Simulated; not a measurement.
# Ca2W2O8, r2SCAN: a self-consistent calculation at fixed positions

Program: an electronic-structure code (development build), plane waves with its own PAW datasets. The cell is strained, with displaced atoms. It was generated, and needn't be a real material.

## Input

Lengths are in Å, energies in eV and positions fractional. Keys for the starting density, mixing and convergence are left out.

```yaml
crystal:
  lattice:
    - [-0.174462, 5.513599, -0.042973]
    - [5.232678, -0.174462, -0.075633]
    - [2.611136, 2.716175, -5.925888]
  atoms:
    - { symbol: Ca, position: [0.857217, 0.633009, 0.747362] }
    - { symbol: Ca, position: [0.123332, 0.371024, 0.249704] }
    - { symbol: W, position: [0.366396, 0.106135, 0.745236] }
    - { symbol: W, position: [0.62222, 0.866092, 0.265668] }
    - { symbol: O, position: [0.710206, 0.347138, 0.578681] }
    - { symbol: O, position: [0.866777, 0.715332, 0.083778] }
    - { symbol: O, position: [0.212633, 0.060032, 0.572527] }
    - { symbol: O, position: [0.56475, 0.205105, 0.073732] }
    - { symbol: O, position: [0.303338, 0.649034, 0.40712] }
    - { symbol: O, position: [0.151637, 0.277231, 0.912426] }
    - { symbol: O, position: [0.768024, 0.951702, 0.421411] }
    - { symbol: O, position: [0.464423, 0.828043, 0.915654] }
kpoints:
  mp_grid: { grid: [4, 4, 3], shift: [0.0, 0.0, 0.0] }
magnetization:
  spin_polarized: false
scf:
  occupations: { method: fermi_dirac }
  lower_state_search: "off"
hamiltonian:
  pseudopotentials: { kind: paw }
  xc: r2scan
basis:
  ecutwfc: 500
```

## Result

- Free energy: -28998.5644 eV per cell, -2416.5470 eV per atom (its zero depends on the PAW datasets)
- Energy extrapolated to zero smearing: -28998.5644 eV per cell
- Valence electrons: 96
- k-points at the start of the run: 26
- Spin: not polarised

Electrons near each atom are the smooth valence density's integral over a sphere (radii in Å: Ca 1.40, W 1.40, O 0.95). The spheres may overlap, only waves up to 11 Å⁻¹ are summed, and the values aren't ionic charges.

| Atom | Electrons |
|---|---|
| Ca 1 | 8.35 |
| Ca 2 | 8.35 |
| W 3 | 13.61 |
| W 4 | 13.74 |
| O 5 | 5.73 |
| O 6 | 5.69 |
| O 7 | 5.80 |
| O 8 | 5.68 |
| O 9 | 5.86 |
| O 10 | 5.71 |
| O 11 | 5.86 |
| O 12 | 5.80 |

Long-wave Fourier components of the smooth valence density, as its integral over the cell times exp(-iG·r), in electrons:

| h k l | d, Å | Re | Im |
|---|---|---|---|
| 0 0 1 | 5.864 | -1.55 | -0.13 |
| 1 0 1 | 5.016 | 7.88 | -0.53 |
| 1 0 0 | 4.950 | -9.07 | 0.99 |
| 0 1 1 | 4.824 | 7.12 | 1.65 |
| 0 1 0 | 4.720 | 10.5 | 0.37 |
| 1 -1 0 | 3.918 | -0.31 | 0.23 |
| 1 1 1 | 3.671 | 0.52 | -0.14 |
| 1 -1 -1 | 3.273 | -27.1 | -2.07 |
| 1 -1 1 | 3.244 | 28.2 | -0.96 |
| 1 0 2 | 3.213 | 8.25 | -1.54 |
| 0 1 2 | 3.175 | -8.87 | -0.57 |
| 1 0 -1 | 3.162 | -8.15 | -0.05 |
| 1 1 2 | 3.157 | 26.7 | 0.16 |
| 0 1 -1 | 3.087 | -9.66 | -2.07 |

This state isn't known to be the ground state.
